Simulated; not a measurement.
# N3O6CdCs, a composed functional: a self-consistent calculation at fixed positions

Program: an electronic-structure code (development build), plane waves with its own PAW datasets. The cell is strained, with displaced atoms. It was generated, and needn't be a real material.

## Input

Lengths are in Å, energies in eV and positions fractional. Keys for the starting density, mixing and convergence are left out.

```yaml
crystal:
  lattice:
    - [3.913602, 2.14891, 2.872169]
    - [-4.200986, 2.132754, 3.23753]
    - [-0.157684, -4.296022, 3.065051]
  atoms:
    - { symbol: "N", position: [0.055607, 0.087605, 0.516696] }
    - { symbol: "N", position: [0.503376, 0.036645, 0.086601] }
    - { symbol: "N", position: [0.090377, 0.49675, 0.048656] }
    - { symbol: O, position: [0.890364, 0.997217, 0.607535] }
    - { symbol: O, position: [0.613948, 0.863368, 0.008564] }
    - { symbol: O, position: [0.006657, 0.590718, 0.859728] }
    - { symbol: Cd, position: [0.02501, 0.016489, 0.029653] }
    - { symbol: O, position: [0.260758, 0.076265, 0.560186] }
    - { symbol: O, position: [0.587419, 0.268795, 0.081437] }
    - { symbol: O, position: [0.088057, 0.572357, 0.241366] }
    - { symbol: Cs, position: [0.564908, 0.556856, 0.544738] }
kpoints:
  mp_grid: { grid: [4, 3, 4], shift: [0.5, 0.0, 0.5] }
magnetization:
  spin_polarized: false
scf:
  occupations: { method: fermi_dirac }
  lower_state_search: "off"
hamiltonian:
  pseudopotentials: { kind: paw }
  xc:
    exchange: { pbe: { weight: 1.0, kappa: 0.86, mu: 0.2725 } }
    correlation: pbe
basis:
  ecutwfc: 420
```

## Result

- Free energy: -18599.3134 eV per cell, -1690.8467 eV per atom (its zero depends on the PAW datasets)
- Energy extrapolated to zero smearing: -18599.3026 eV per cell
- Valence electrons: 80
- k-points at the start of the run: 24
- Spin: not polarised

Electrons near each atom are the smooth valence density's integral over a sphere (radii in Å: N 1.02, O 0.95, Cd 1.40, Cs 1.40). The spheres may overlap, only waves up to 11 Å⁻¹ are summed, and the values aren't ionic charges.

| Atom | Electrons |
|---|---|
| N 1 | 7.35 |
| N 2 | 5.56 |
| N 3 | 6.78 |
| O 4 | 6.39 |
| O 5 | 5.88 |
| O 6 | 6.10 |
| Cd 7 | 18.58 |
| O 8 | 6.31 |
| O 9 | 5.72 |
| O 10 | 6.27 |
| Cs 11 | 6.72 |

Long-wave Fourier components of the smooth valence density, as its integral over the cell times exp(-iG·r), in electrons:

| h k l | d, Å | Re | Im |
|---|---|---|---|
| 0 1 0 | 5.691 | 18.7 | -1.35 |
| 1 0 0 | 5.287 | 19.8 | -2.64 |
| 0 0 1 | 5.271 | 19.2 | -3.37 |
| 1 -1 0 | 4.044 | 11.8 | -2.11 |
| 0 1 1 | 3.955 | 5.06 | 2.87 |
| 1 0 -1 | 3.797 | 11.1 | 1.12 |
| 0 1 -1 | 3.784 | 9.78 | -0.20 |
| 1 1 0 | 3.723 | 5.96 | 2.10 |
| 1 0 1 | 3.672 | 5.67 | 4.21 |
| 1 -1 -1 | 3.300 | -7.24 | -5.45 |
| 1 -1 1 | 3.123 | -6.13 | 7.20 |
| 1 1 1 | 3.049 | 2.73 | 9.07 |
| 1 1 -1 | 3.033 | -5.08 | 8.14 |
| 0 2 0 | 2.845 | 27.9 | -13.4 |

This state isn't known to be the ground state.
